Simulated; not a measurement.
# Pb4Tl8Zr4Se16, r2SCAN: a self-consistent calculation at fixed positions

Program: an electronic-structure code (development build), plane waves with its own PAW datasets. The cell is a slab in vacuum. It was generated, and needn't be a real material.

## Input

Lengths are in Å, energies in eV and positions fractional. Keys for the starting density, mixing and convergence are left out.

```yaml
crystal:
  lattice:
    - [8.6886, 0.0, 0.0]
    - [2.877078, -9.115866, 0.0]
    - [0.0, 0.0, 26.74314156]
  atoms:
    - { symbol: Pb, position: [0.65593, 0.347861, 0.4310426] }
    - { symbol: Pb, position: [0.990702, 0.905068, 0.63385684] }
    - { symbol: Pb, position: [0.998013, 0.9761, 0.47280723] }
    - { symbol: Pb, position: [0.370119, 0.551656, 0.6821615] }
    - { symbol: Tl, position: [0.136825, 0.328838, 0.42934395] }
    - { symbol: Tl, position: [0.534361, 0.880828, 0.63050955] }
    - { symbol: Tl, position: [0.441441, 0.043978, 0.32469446] }
    - { symbol: Tl, position: [0.806578, 0.62333, 0.52547064] }
    - { symbol: Tl, position: [0.485507, 0.987713, 0.47005545] }
    - { symbol: Tl, position: [0.867835, 0.541444, 0.66373245] }
    - { symbol: Tl, position: [0.775595, 0.654306, 0.38491769] }
    - { symbol: Tl, position: [0.160218, 0.252182, 0.5831368] }
    - { symbol: Zr, position: [0.942956, 0.055475, 0.33728128] }
    - { symbol: Zr, position: [0.360581, 0.580751, 0.53014079] }
    - { symbol: Zr, position: [0.285064, 0.694286, 0.38308949] }
    - { symbol: Zr, position: [0.709333, 0.221361, 0.57391394] }
    - { symbol: Se, position: [0.193125, 0.989035, 0.39508534] }
    - { symbol: Se, position: [0.576769, 0.524653, 0.59769578] }
    - { symbol: Se, position: [0.107494, 0.629562, 0.45084526] }
    - { symbol: Se, position: [0.497126, 0.216832, 0.64905073] }
    - { symbol: Se, position: [0.019185, 0.777008, 0.3178385] }
    - { symbol: Se, position: [0.437904, 0.313021, 0.51725545] }
    - { symbol: Se, position: [0.501414, 0.645928, 0.45603364] }
    - { symbol: Se, position: [0.921361, 0.206706, 0.64004305] }
    - { symbol: Se, position: [0.865767, 0.317885, 0.34607456] }
    - { symbol: Se, position: [0.250627, 0.904906, 0.54903655] }
    - { symbol: Se, position: [0.735531, 0.024233, 0.39347306] }
    - { symbol: Se, position: [0.114422, 0.603377, 0.59643278] }
    - { symbol: Se, position: [0.368694, 0.404471, 0.35842423] }
    - { symbol: Se, position: [0.761827, 0.974131, 0.55145117] }
    - { symbol: Se, position: [0.493316, 0.727332, 0.3210623] }
    - { symbol: Se, position: [0.873496, 0.291554, 0.51143974] }
kpoints:
  mp_grid: { grid: [2, 2, 1], shift: [0.0, 0.0, 0.0] }
magnetization:
  spin_polarized: false
scf:
  occupations: { method: fermi_dirac }
  lower_state_search: "off"
hamiltonian:
  pseudopotentials: { kind: paw }
  xc: r2scan
efield:
  axis: 3
  dipole_correction: true
basis:
  ecutwfc: 500
```

## Result

- Free energy: -243802.9838 eV per cell, -7618.8432 eV per atom (its zero depends on the PAW datasets)
- Energy extrapolated to zero smearing: -243802.8828 eV per cell
- Valence electrons: 464
- k-points at the start of the run: 4
- Spin: not polarised

Electrons near each atom are the smooth valence density's integral over a sphere (radii in Å: Pb 1.40, Tl 1.40, Zr 1.40, Se 1.40). The spheres may overlap, only waves up to 11 Å⁻¹ are summed, and the values aren't ionic charges.

| Atom | Electrons |
|---|---|
| Pb 1 | 11.95 |
| Pb 2 | 11.89 |
| Pb 3 | 11.94 |
| Pb 4 | 11.83 |
| Tl 5 | 11.21 |
| Tl 6 | 11.15 |
| Tl 7 | 11.18 |
| Tl 8 | 11.21 |
| Tl 9 | 11.20 |
| Tl 10 | 11.16 |
| Tl 11 | 11.21 |
| Tl 12 | 11.26 |
| Zr 13 | 10.16 |
| Zr 14 | 10.04 |
| Zr 15 | 9.99 |
| Zr 16 | 10.28 |
| Se 17 | 15.24 |
| Se 18 | 15.18 |
| Se 19 | 15.12 |
| Se 20 | 14.95 |
| Se 21 | 15.05 |
| Se 22 | 15.22 |
| Se 23 | 15.28 |
| Se 24 | 15.19 |
| Se 25 | 15.15 |
| Se 26 | 14.98 |
| Se 27 | 15.16 |
| Se 28 | 15.04 |
| Se 29 | 14.96 |
| Se 30 | 15.26 |
| Se 31 | 15.06 |
| Se 32 | 15.25 |

Long-wave Fourier components of the smooth valence density, as its integral over the cell times exp(-iG·r), in electrons:

| h k l | d, Å | Re | Im |
|---|---|---|---|
| 0 0 1 | 26.743 | -353 | -21.9 |
| 0 0 2 | 13.372 | 113 | 15.7 |
| 0 1 0 | 9.116 | -8.18 | 1.97 |
| 0 0 3 | 8.914 | 69.9 | 12.7 |
| 0 1 1 | 8.628 | 27.9 | -15.7 |
| 0 1 -1 | 8.628 | -14.2 | 23.6 |
| 1 0 0 | 8.286 | -4.61 | 5.45 |
| 1 0 1 | 7.915 | -5.80 | -8.04 |
| 1 0 -1 | 7.915 | 11.4 | -1.49 |
| 0 1 2 | 7.532 | -26.6 | 3.83 |
| 0 1 -2 | 7.532 | 16.7 | -26.4 |
| 1 1 0 | 7.326 | 61.4 | 10.7 |
| 1 1 1 | 7.066 | -57.7 | -12.1 |
| 1 1 -1 | 7.066 | -36.7 | -3.94 |

This state isn't known to be the ground state.
